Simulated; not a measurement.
# Ni4H8O8, PBE +U: a self-consistent calculation at fixed positions

Program: an electronic-structure code (development build), plane waves with its own PAW datasets. The cell is a known structure type with other elements put in, at an estimated volume. It was generated, and needn't be a real material.

## Input

Lengths are in Å, energies in eV and positions fractional. Keys for the starting density, mixing and convergence are left out.

```yaml
crystal:
  lattice:
    - [-0.08153316, 0.0, 3.07243509]
    - [5.11410376, 0.0, 0.0]
    - [5.03257159, 9.2304882, 3.07243509]
  atoms:
    - { symbol: Ni, position: [0.84746, 0.84746, 0.15254], spin: 2.0 }
    - { symbol: Ni, position: [0.84746, 0.84746, 0.65254], spin: -2.0 }
    - { symbol: Ni, position: [0.15254, 0.15254, 0.34746], spin: 2.0 }
    - { symbol: Ni, position: [0.15254, 0.15254, 0.84746], spin: -2.0 }
    - { symbol: H, position: [0.162532, 0.675914, 0.338045], spin: 0.0 }
    - { symbol: H, position: [0.162532, 0.675914, 0.838045], spin: 0.0 }
    - { symbol: H, position: [0.838622, 0.352004, 0.161955], spin: 0.0 }
    - { symbol: H, position: [0.838622, 0.352004, 0.661955], spin: 0.0 }
    - { symbol: H, position: [0.832, 0.5, 0.0], spin: 0.0 }
    - { symbol: H, position: [0.832, 0.5, 0.5], spin: 0.0 }
    - { symbol: O, position: [0.489, 0.115, 0.0], spin: 0.0 }
    - { symbol: O, position: [0.489, 0.115, 0.5], spin: 0.0 }
    - { symbol: O, position: [0.2154, 0.5994, 0.2796], spin: 0.0 }
    - { symbol: O, position: [0.2154, 0.5994, 0.7796], spin: 0.0 }
    - { symbol: O, position: [0.7746, 0.1586, 0.2204], spin: 0.0 }
    - { symbol: O, position: [0.7746, 0.1586, 0.7204], spin: 0.0 }
    - { symbol: H, position: [0.25, 0.666, 0.0], spin: 0.0 }
    - { symbol: H, position: [0.25, 0.666, 0.5], spin: 0.0 }
    - { symbol: O, position: [0.942, 0.687, 0.0], spin: 0.0 }
    - { symbol: O, position: [0.942, 0.687, 0.5], spin: 0.0 }
kpoints:
  mp_grid: { grid: [6, 4, 2], shift: [0.0, 0.0, 0.0] }
magnetization:
  spin_polarized: true
scf:
  occupations: { method: fermi_dirac }
hamiltonian:
  pseudopotentials: { kind: paw }
  xc: pbe
  hubbard: { projectors: atomic, sites: [{ species: Ni, l: d, u_eff: 6.1 }] }
total_charge: -1
basis:
  ecutwfc: 420
```

## Result

- Free energy: -28000.2696 eV per cell, -1400.0135 eV per atom (its zero depends on the PAW datasets)
- Energy extrapolated to zero smearing: -28000.2019 eV per cell
- Valence electrons: 129
- k-points at the start of the run: 28
- Spin: collinear
- Total spin moment of the cell: about 0.0 μB

Electrons near each atom are the smooth valence density's integral over a sphere (radii in Å: Ni 1.38, H 0.66, O 0.95). The spheres may overlap, only waves up to 11 Å⁻¹ are summed, and the values aren't ionic charges. The spin moments are the program's own, from other spheres that don't overlap.

| Atom | Electrons | Spin moment, μB |
|---|---|---|
| Ni 1 | 17.66 | 1.57 |
| Ni 2 | 17.66 | -1.57 |
| Ni 3 | 17.78 | 1.31 |
| Ni 4 | 17.78 | -1.31 |
| H 5 | 1.37 | 0.00 |
| H 6 | 1.37 | 0.00 |
| H 7 | 1.38 | 0.00 |
| H 8 | 1.38 | 0.00 |
| H 9 | 0.96 | 0.00 |
| H 10 | 0.96 | 0.00 |
| O 11 | 5.63 | 0.07 |
| O 12 | 5.63 | -0.07 |
| O 13 | 6.02 | 0.04 |
| O 14 | 6.02 | -0.04 |
| O 15 | 6.03 | 0.03 |
| O 16 | 6.03 | -0.03 |
| H 17 | 1.09 | 0.00 |
| H 18 | 1.09 | 0.00 |
| O 19 | 6.07 | 0.00 |
| O 20 | 6.07 | 0.00 |

Long-wave Fourier components of the smooth valence density, as its integral over the cell times exp(-iG·r), in electrons:

| h k l | d, Å | Re | Im |
|---|---|---|---|
| 0 0 2 | 4.615 | -18.4 | 0.16 |
| 0 1 2 | 4.472 | 33.5 | 1.07 |
| 0 1 0 | 4.472 | 33.6 | 0.74 |
| 1 0 0 | 2.915 | 34.9 | 2.28 |
| 1 0 2 | 2.915 | 34.9 | 2.69 |
| 1 -1 0 | 2.665 | 29.3 | -3.71 |
| 0 1 4 | 2.636 | -39.1 | 8.82 |
| 0 1 -2 | 2.636 | -39.0 | 8.72 |
| 1 1 2 | 2.603 | 25.2 | -0.77 |
| 0 2 2 | 2.556 | 48.3 | 1.72 |
| 1 -1 2 | 2.308 | -11.4 | -21.4 |
| 1 -1 -2 | 2.308 | -11.4 | -21.8 |
| 0 0 4 | 2.308 | -10.4 | -0.13 |
| 1 1 4 | 2.267 | -16.0 | 18.8 |

This state isn't known to be the ground state.
